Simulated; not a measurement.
# Li4O6Hf2, PBE: a self-consistent calculation at fixed positions

Program: an electronic-structure code (development build), plane waves with its own PAW datasets. The cell is a known structure type with other elements put in, then strained and with its atoms displaced. It was generated, and needn't be a real material.

## Input

Lengths are in Å, energies in eV and positions fractional. Keys for the starting density, mixing and convergence are left out.

```yaml
crystal:
  lattice:
    - [2.84437, 4.77501, 0.11576]
    - [2.828342, -4.76541, -0.138956]
    - [2.194333, -0.137413, -5.091428]
  atoms:
    - { symbol: Li, position: [0.729988, 0.258136, 0.797118] }
    - { symbol: Li, position: [0.272124, 0.693827, 0.285155] }
    - { symbol: O, position: [0.439699, 0.976051, 0.525501] }
    - { symbol: O, position: [0.012447, 0.492339, 0.981196] }
    - { symbol: Hf, position: [0.086843, 0.912059, 0.725709] }
    - { symbol: Hf, position: [0.894602, 0.071661, 0.231472] }
    - { symbol: O, position: [0.825415, 0.696758, 0.529514] }
    - { symbol: O, position: [0.324363, 0.133088, 0.984229] }
    - { symbol: O, position: [0.166675, 0.346852, 0.479511] }
    - { symbol: O, position: [0.697779, 0.842094, 0.980308] }
    - { symbol: Li, position: [0.429437, 0.563612, 0.781937] }
    - { symbol: Li, position: [0.565582, 0.448073, 0.259508] }
kpoints:
  mp_grid: { grid: [4, 4, 4], shift: [0.5, 0.5, 0.5] }
magnetization:
  spin_polarized: false
scf:
  occupations: { method: fermi_dirac }
  lower_state_search: "off"
hamiltonian:
  pseudopotentials: { kind: paw }
  xc: pbe
basis:
  ecutwfc: 420
```

## Result

- Free energy: -35681.7302 eV per cell, -2973.4775 eV per atom (its zero depends on the PAW datasets)
- Energy extrapolated to zero smearing: -35681.7302 eV per cell
- Valence electrons: 100
- k-points at the start of the run: 32
- Spin: not polarised

Electrons near each atom are the smooth valence density's integral over a sphere (radii in Å: Li 1.40, O 0.95, Hf 1.40). The spheres may overlap, only waves up to 11 Å⁻¹ are summed, and the values aren't ionic charges.

| Atom | Electrons |
|---|---|
| Li 1 | 3.06 |
| Li 2 | 3.59 |
| O 3 | 5.71 |
| O 4 | 5.68 |
| Hf 5 | 24.37 |
| Hf 6 | 23.87 |
| O 7 | 5.72 |
| O 8 | 5.61 |
| O 9 | 5.66 |
| O 10 | 5.68 |
| Li 11 | 3.05 |
| Li 12 | 2.97 |

Long-wave Fourier components of the smooth valence density, as its integral over the cell times exp(-iG·r), in electrons:

| h k l | d, Å | Re | Im |
|---|---|---|---|
| 0 0 1 | 5.077 | -0.17 | 2.97 |
| 1 -1 0 | 4.765 | 18.9 | 0.61 |
| 1 0 0 | 4.612 | 31.5 | -0.22 |
| 0 1 0 | 4.517 | 33.4 | 3.61 |
| 0 1 1 | 4.255 | -18.7 | -4.05 |
| 1 0 1 | 4.161 | 19.2 | 6.55 |
| 1 -1 -1 | 3.573 | -34.7 | 5.27 |
| 1 -1 1 | 3.384 | 31.5 | 4.03 |
| 1 0 -1 | 2.963 | -16.2 | 4.13 |
| 0 1 -1 | 2.882 | 15.4 | -4.54 |
| 1 1 1 | 2.815 | 2.97 | -0.37 |
| 2 -1 0 | 2.741 | -4.72 | 6.13 |
| 0 1 2 | 2.681 | -18.7 | -10.1 |
| 1 -2 0 | 2.681 | -0.74 | -6.15 |

This state isn't known to be the ground state.
